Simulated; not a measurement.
# Te4Ti5, HSE06: a self-consistent calculation at fixed positions

Program: an electronic-structure code (development build), plane waves with its own PAW datasets. The cell matches entry 2310397 of the Crystallography Open Database, at 1.009 times its volume per atom.

## Input

Lengths are in Å, energies in eV and positions fractional. Keys for the starting density, mixing and convergence are left out.

```yaml
crystal:
  lattice:
    - [0.0, 0.0, 3.783306]
    - [5.097233, -5.097233, 1.891653]
    - [5.097233, 5.097233, -1.891653]
  atoms:
    - { symbol: Te, position: [0.2797, 0.7792, 0.3386] }
    - { symbol: Te, position: [0.0589, 0.6614, 0.7792] }
    - { symbol: Te, position: [0.7203, 0.2208, 0.6614] }
    - { symbol: Te, position: [0.9411, 0.3386, 0.2208] }
    - { symbol: Ti, position: [0.0, 0.0, 0.0] }
    - { symbol: Ti, position: [0.3752, 0.9392, 0.6896] }
    - { symbol: Ti, position: [0.3144, 0.3104, 0.9392] }
    - { symbol: Ti, position: [0.6248, 0.0608, 0.3104] }
    - { symbol: Ti, position: [0.6856, 0.6896, 0.0608] }
kpoints:
  mp_grid: { grid: [3, 2, 2], shift: [0, 0, 0] }
magnetization:
  spin_polarized: false
scf:
  occupations: { method: gaussian, width: 0.0178 }
hamiltonian:
  pseudopotentials: { kind: paw }
  xc: hse06
basis:
  ecutwfc: 420
```

## Result

The hybrid ran on the mesh above. Its free energy and density were then corrected to a 5×3×3 mesh, by adding the change that a PBE run showed between the two meshes.

- Free energy: -40439.0527 eV per cell, -4493.2281 eV per atom (its zero depends on the PAW datasets)
- Valence electrons: 124
- k-points at the start of the run: 8
- Spin: not polarised

Electrons near each atom are the smooth valence density's integral over a sphere (radii in Å: Te 1.40, Ti 1.40). The spheres may overlap, only waves up to 11 Å⁻¹ are summed, and the values aren't ionic charges.

| Atom | Electrons |
|---|---|
| Te 1 | 14.29 |
| Te 2 | 14.29 |
| Te 3 | 14.29 |
| Te 4 | 14.29 |
| Ti 5 | 10.87 |
| Ti 6 | 10.83 |
| Ti 7 | 10.84 |
| Ti 8 | 10.83 |
| Ti 9 | 10.84 |

Long-wave Fourier components of the smooth valence density, as its integral over the cell times exp(-iG·r), in electrons:

| h k l | d, Å | Re | Im |
|---|---|---|---|
| 0 0 1 | 7.209 | 13.0 | 0.00 |
| 0 1 0 | 7.209 | 13.0 | 0.00 |
| 0 1 1 | 5.097 | -8.54 | 0.00 |
| 0 1 -1 | 5.097 | -8.53 | 0.00 |
| 0 0 2 | 3.604 | -21.4 | 0.00 |
| 0 2 0 | 3.604 | -21.4 | 0.00 |
| 1 0 0 | 3.547 | 6.04 | 0.00 |
| 1 0 -1 | 3.547 | 6.05 | 0.00 |
| 1 1 0 | 3.547 | 6.04 | 0.00 |
| 1 1 -1 | 3.547 | 6.03 | 0.00 |
| 0 1 2 | 3.224 | -8.38 | 0.00 |
| 0 1 -2 | 3.224 | 11.5 | 0.00 |
| 0 2 1 | 3.224 | 11.5 | 0.00 |
| 0 2 -1 | 3.224 | -8.36 | 0.00 |

This state isn't known to be the ground state.
